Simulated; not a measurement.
# O6Ba2MoMn, PBEsol: a self-consistent calculation at fixed positions

Program: an electronic-structure code (development build), plane waves with its own PAW datasets. The cell is disordered. It was generated, and needn't be a real material.

## Input

Lengths are in Å, energies in eV and positions fractional. Keys for the starting density, mixing and convergence are left out.

```yaml
crystal:
  lattice:
    - [6.062921, 0.125201, -0.546733]
    - [0.18204, 4.912361, 0.495476]
    - [-0.617272, -1.425646, 4.597069]
  atoms:
    - { symbol: O, position: [0.116782, 0.244098, 0.832332] }
    - { symbol: O, position: [0.334256, 0.46054, 0.660252] }
    - { symbol: O, position: [0.921516, 0.804681, 0.340841] }
    - { symbol: O, position: [0.680585, 0.654495, 0.166703] }
    - { symbol: O, position: [0.165495, 0.993032, 0.507431] }
    - { symbol: O, position: [0.548338, 0.554683, 0.393941] }
    - { symbol: Ba, position: [0.518762, 0.07342, 0.909682] }
    - { symbol: Ba, position: [0.025174, 0.753898, 0.859418] }
    - { symbol: Mo, position: [0.803602, 0.212026, 0.515871] }
    - { symbol: Mn, position: [0.104059, 0.362094, 0.266595] }
kpoints:
  mp_grid: { grid: [3, 4, 4], shift: [0.0, 0.5, 0.0] }
magnetization:
  spin_polarized: false
scf:
  occupations: { method: fermi_dirac }
  lower_state_search: "off"
hamiltonian:
  pseudopotentials: { kind: paw }
  xc: pbesol
basis:
  ecutwfc: 420
```

## Result

- Free energy: -23843.1125 eV per cell, -2384.3112 eV per atom (its zero depends on the PAW datasets)
- Energy extrapolated to zero smearing: -23842.9288 eV per cell
- Valence electrons: 85
- k-points at the start of the run: 24
- Spin: not polarised

Electrons near each atom are the smooth valence density's integral over a sphere (radii in Å: O 0.95, Ba 1.40, Mo 1.40, Mn 1.40). The spheres may overlap, only waves up to 11 Å⁻¹ are summed, and the values aren't ionic charges.

| Atom | Electrons |
|---|---|
| O 1 | 5.61 |
| O 2 | 5.48 |
| O 3 | 5.59 |
| O 4 | 5.50 |
| O 5 | 5.52 |
| O 6 | 5.40 |
| Ba 7 | 7.50 |
| Ba 8 | 7.63 |
| Mo 9 | 12.59 |
| Mn 10 | 14.33 |

Long-wave Fourier components of the smooth valence density, as its integral over the cell times exp(-iG·r), in electrons:

| h k l | d, Å | Re | Im |
|---|---|---|---|
| 1 0 0 | 5.943 | 15.9 | -1.50 |
| 0 1 0 | 4.839 | -5.85 | -12.0 |
| 0 0 1 | 4.644 | -12.7 | -6.19 |
| 1 0 -1 | 4.107 | -10.4 | 2.14 |
| 1 1 0 | 3.760 | -3.57 | -1.49 |
| 1 -1 0 | 3.744 | 8.91 | 9.20 |
| 0 1 -1 | 3.737 | -1.67 | -2.85 |
| 1 1 -1 | 3.446 | -9.70 | -6.05 |
| 1 0 1 | 3.332 | 1.93 | -8.06 |
| 0 1 1 | 3.064 | 3.94 | 14.7 |
| 2 0 0 | 2.971 | 2.64 | -13.3 |
| 1 -1 1 | 2.941 | 3.33 | -9.14 |
| 1 -1 -1 | 2.890 | -6.19 | 2.28 |
| 2 0 -1 | 2.786 | 17.0 | -4.17 |

This state isn't known to be the ground state.
